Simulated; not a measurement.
# Ge4Sr4N4, r2SCAN: a self-consistent calculation at fixed positions

Program: an electronic-structure code (development build), plane waves with its own PAW datasets. The cell is a known structure type with other elements put in, at an estimated volume. It was generated, and needn't be a real material.

## Input

Lengths are in Å, energies in eV and positions fractional. Keys for the starting density, mixing and convergence are left out.

```yaml
crystal:
  lattice:
    - [7.405777, 0.0, 0.0]
    - [0.0, 4.515807, 0.0]
    - [0.0, 0.0, 8.375798]
  atoms:
    - { symbol: Ge, position: [0.2656, 0.25, 0.3937] }
    - { symbol: Ge, position: [0.2344, 0.75, 0.8937] }
    - { symbol: Ge, position: [0.7656, 0.25, 0.1063] }
    - { symbol: Ge, position: [0.7344, 0.75, 0.6063] }
    - { symbol: Sr, position: [0.0213, 0.25, 0.6785] }
    - { symbol: Sr, position: [0.4787, 0.75, 0.1785] }
    - { symbol: Sr, position: [0.5213, 0.25, 0.8215] }
    - { symbol: Sr, position: [0.9787, 0.75, 0.3215] }
    - { symbol: "N", position: [0.1488, 0.25, 0.0737] }
    - { symbol: "N", position: [0.3512, 0.75, 0.5737] }
    - { symbol: "N", position: [0.6488, 0.25, 0.4263] }
    - { symbol: "N", position: [0.8512, 0.75, 0.9263] }
kpoints:
  mp_grid: { grid: [3, 4, 2], shift: [0.0, 0.5, 0.5] }
magnetization:
  spin_polarized: false
scf:
  occupations: { method: fermi_dirac, width: 0.0677 }
  lower_state_search: "off"
hamiltonian:
  pseudopotentials: { kind: paw }
  xc: r2scan
basis:
  ecutwfc: 500
```

## Result

- Free energy: -32960.4539 eV per cell, -2746.7045 eV per atom (its zero depends on the PAW datasets)
- Energy extrapolated to zero smearing: -32960.3792 eV per cell
- Valence electrons: 116
- k-points at the start of the run: 4
- Spin: not polarised

Electrons near each atom are the smooth valence density's integral over a sphere (radii in Å: Ge 1.40, Sr 1.40, N 1.02). The spheres may overlap, only waves up to 11 Å⁻¹ are summed, and the values aren't ionic charges.

| Atom | Electrons |
|---|---|
| Ge 1 | 12.60 |
| Ge 2 | 12.60 |
| Ge 3 | 12.60 |
| Ge 4 | 12.60 |
| Sr 5 | 8.03 |
| Sr 6 | 8.03 |
| Sr 7 | 8.03 |
| Sr 8 | 8.03 |
| N 9 | 4.29 |
| N 10 | 4.29 |
| N 11 | 4.29 |
| N 12 | 4.29 |

Long-wave Fourier components of the smooth valence density, as its integral over the cell times exp(-iG·r), in electrons:

| h k l | d, Å | Re | Im |
|---|---|---|---|
| 1 0 1 | 5.548 | 0.52 | 0.00 |
| 1 0 -1 | 5.548 | 0.52 | 0.00 |
| 0 0 2 | 4.188 | 5.03 | 0.00 |
| 0 1 1 | 3.975 | -13.1 | 0.00 |
| 0 1 -1 | 3.975 | 13.1 | 0.00 |
| 2 0 0 | 3.703 | -24.6 | 0.00 |
| 1 0 2 | 3.645 | 28.8 | 0.00 |
| 1 0 -2 | 3.645 | -28.8 | 0.00 |
| 1 1 1 | 3.502 | 23.0 | 0.00 |
| 1 1 -1 | 3.502 | 23.0 | 0.00 |
| 1 -1 1 | 3.502 | -23.0 | 0.00 |
| 1 -1 -1 | 3.502 | -23.0 | 0.00 |
| 2 0 1 | 3.387 | 3.74 | 0.00 |
| 2 0 -1 | 3.387 | -3.74 | 0.00 |

This state isn't known to be the ground state.
